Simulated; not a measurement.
# Rh3CaSi2, r2SCAN: a self-consistent calculation at fixed positions

Program: an electronic-structure code (development build), plane waves with its own PAW datasets. The cell is a known structure type with other elements put in, then strained and with its atoms displaced. It was generated, and needn't be a real material.

## Input

Lengths are in Å, energies in eV and positions fractional. Keys for the starting density, mixing and convergence are left out.

```yaml
crystal:
  lattice:
    - [5.923431, 0.00033, 0.000727]
    - [-2.96143, 5.129347, -0.000677]
    - [0.000382, -0.00019, 3.114475]
  atoms:
    - { symbol: Rh, position: [0.496082, 0.014862, 0.976762] }
    - { symbol: Rh, position: [0.495659, 0.502935, 0.03435] }
    - { symbol: Rh, position: [0.01955, 0.507178, 0.005607] }
    - { symbol: Ca, position: [0.945378, 0.013586, 0.495895] }
    - { symbol: Si, position: [0.317024, 0.644581, 0.470687] }
    - { symbol: Si, position: [0.647504, 0.305777, 0.495139] }
kpoints:
  mp_grid: { grid: [4, 4, 6], shift: [0.0, 0.0, 0.0] }
magnetization:
  spin_polarized: false
scf:
  occupations: { method: gaussian, width: 0.0167 }
  lower_state_search: "off"
hamiltonian:
  pseudopotentials: { kind: paw }
  xc: r2scan
basis:
  ecutwfc: 500
```

## Result

- Free energy: -22349.2981 eV per cell, -3724.8830 eV per atom (its zero depends on the PAW datasets)
- Energy extrapolated to zero smearing: -22349.2979 eV per cell
- Valence electrons: 69
- k-points at the start of the run: 52
- Spin: not polarised

Electrons near each atom are the smooth valence density's integral over a sphere (radii in Å: Rh 1.40, Ca 1.40, Si 1.40). The spheres may overlap, only waves up to 11 Å⁻¹ are summed, and the values aren't ionic charges.

| Atom | Electrons |
|---|---|
| Rh 1 | 16.82 |
| Rh 2 | 16.74 |
| Rh 3 | 16.77 |
| Ca 4 | 8.46 |
| Si 5 | 4.73 |
| Si 6 | 4.51 |

Long-wave Fourier components of the smooth valence density, as its integral over the cell times exp(-iG·r), in electrons:

| h k l | d, Å | Re | Im |
|---|---|---|---|
| 1 0 0 | 5.130 | -9.80 | -0.19 |
| 0 1 0 | 5.130 | -9.18 | -1.52 |
| 1 -1 0 | 5.130 | -9.83 | 3.49 |
| 0 0 1 | 3.115 | 24.7 | -1.63 |
| 1 1 0 | 2.962 | -3.33 | 4.71 |
| 2 -1 0 | 2.962 | -4.67 | 6.86 |
| 1 -2 0 | 2.961 | -3.75 | -1.07 |
| 1 -1 1 | 2.663 | -13.1 | -5.21 |
| 1 0 1 | 2.662 | -13.5 | -3.00 |
| 0 1 -1 | 2.662 | -14.1 | -3.61 |
| 1 0 -1 | 2.662 | -13.2 | -3.57 |
| 0 1 1 | 2.662 | -13.6 | 4.08 |
| 1 -1 -1 | 2.662 | -14.0 | 1.17 |
| 2 0 0 | 2.565 | 30.5 | 1.49 |

This state isn't known to be the ground state.
